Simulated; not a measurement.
# Si2Cr2Er2, PBE: a self-consistent calculation at fixed positions

Program: an electronic-structure code (development build), plane waves with its own PAW datasets. The cell is a known structure type with other elements put in, then strained and with its atoms displaced. It was generated, and needn't be a real material.

## Input

Lengths are in Å, energies in eV and positions fractional. Keys for the starting density, mixing and convergence are left out.

```yaml
crystal:
  lattice:
    - [4.138629, 0.008452, -0.009305]
    - [-2.061995, 3.602191, -0.003734]
    - [-0.016448, -0.017118, 7.349008]
  atoms:
    - { symbol: Si, position: [0.432689, 0.645909, 0.768669] }
    - { symbol: Si, position: [0.599269, 0.286538, 0.236918] }
    - { symbol: Cr, position: [0.389019, 0.671005, 0.251282] }
    - { symbol: Cr, position: [0.675272, 0.327907, 0.777721] }
    - { symbol: Er, position: [0.939904, 0.974161, 0.002871] }
    - { symbol: Er, position: [0.975493, 0.015628, 0.502297] }
kpoints:
  mp_grid: { grid: [5, 5, 3], shift: [0.0, 0.5, 0.0] }
magnetization:
  spin_polarized: false
scf:
  occupations: { method: fermi_dirac }
  lower_state_search: "off"
hamiltonian:
  pseudopotentials: { kind: paw }
  xc: pbe
basis:
  ecutwfc: 420
```

## Result

- Free energy: -32197.0358 eV per cell, -5366.1726 eV per atom (its zero depends on the PAW datasets)
- Energy extrapolated to zero smearing: -32196.5155 eV per cell
- Valence electrons: 80
- k-points at the start of the run: 38
- Spin: not polarised

Electrons near each atom are the smooth valence density's integral over a sphere (radii in Å: Si 1.40, Cr 1.40, Er 1.40). The spheres may overlap, only waves up to 11 Å⁻¹ are summed, and the values aren't ionic charges.

| Atom | Electrons |
|---|---|
| Si 1 | 3.95 |
| Si 2 | 3.74 |
| Cr 3 | 13.67 |
| Cr 4 | 13.68 |
| Er 5 | 20.28 |
| Er 6 | 20.08 |

Long-wave Fourier components of the smooth valence density, as its integral over the cell times exp(-iG·r), in electrons:

| h k l | d, Å | Re | Im |
|---|---|---|---|
| 0 0 1 | 7.349 | 2.83 | -0.28 |
| 0 0 2 | 3.674 | 8.56 | 2.87 |
| 0 1 0 | 3.606 | 20.8 | 0.73 |
| 1 0 0 | 3.596 | 15.2 | 11.4 |
| 1 -1 0 | 3.583 | 23.3 | 9.26 |
| 0 1 -1 | 3.244 | -15.9 | 2.93 |
| 1 0 -1 | 3.238 | 11.8 | 1.86 |
| 0 1 1 | 3.232 | 13.9 | 1.93 |
| 1 -1 -1 | 3.223 | -15.9 | 0.85 |
| 1 0 1 | 3.222 | -15.4 | 7.88 |
| 1 -1 1 | 3.219 | 14.3 | -4.75 |
| 0 1 -2 | 2.580 | 31.8 | 2.85 |
| 1 0 -2 | 2.578 | 38.3 | 7.25 |
| 0 1 2 | 2.568 | 36.1 | -1.78 |

This state isn't known to be the ground state.
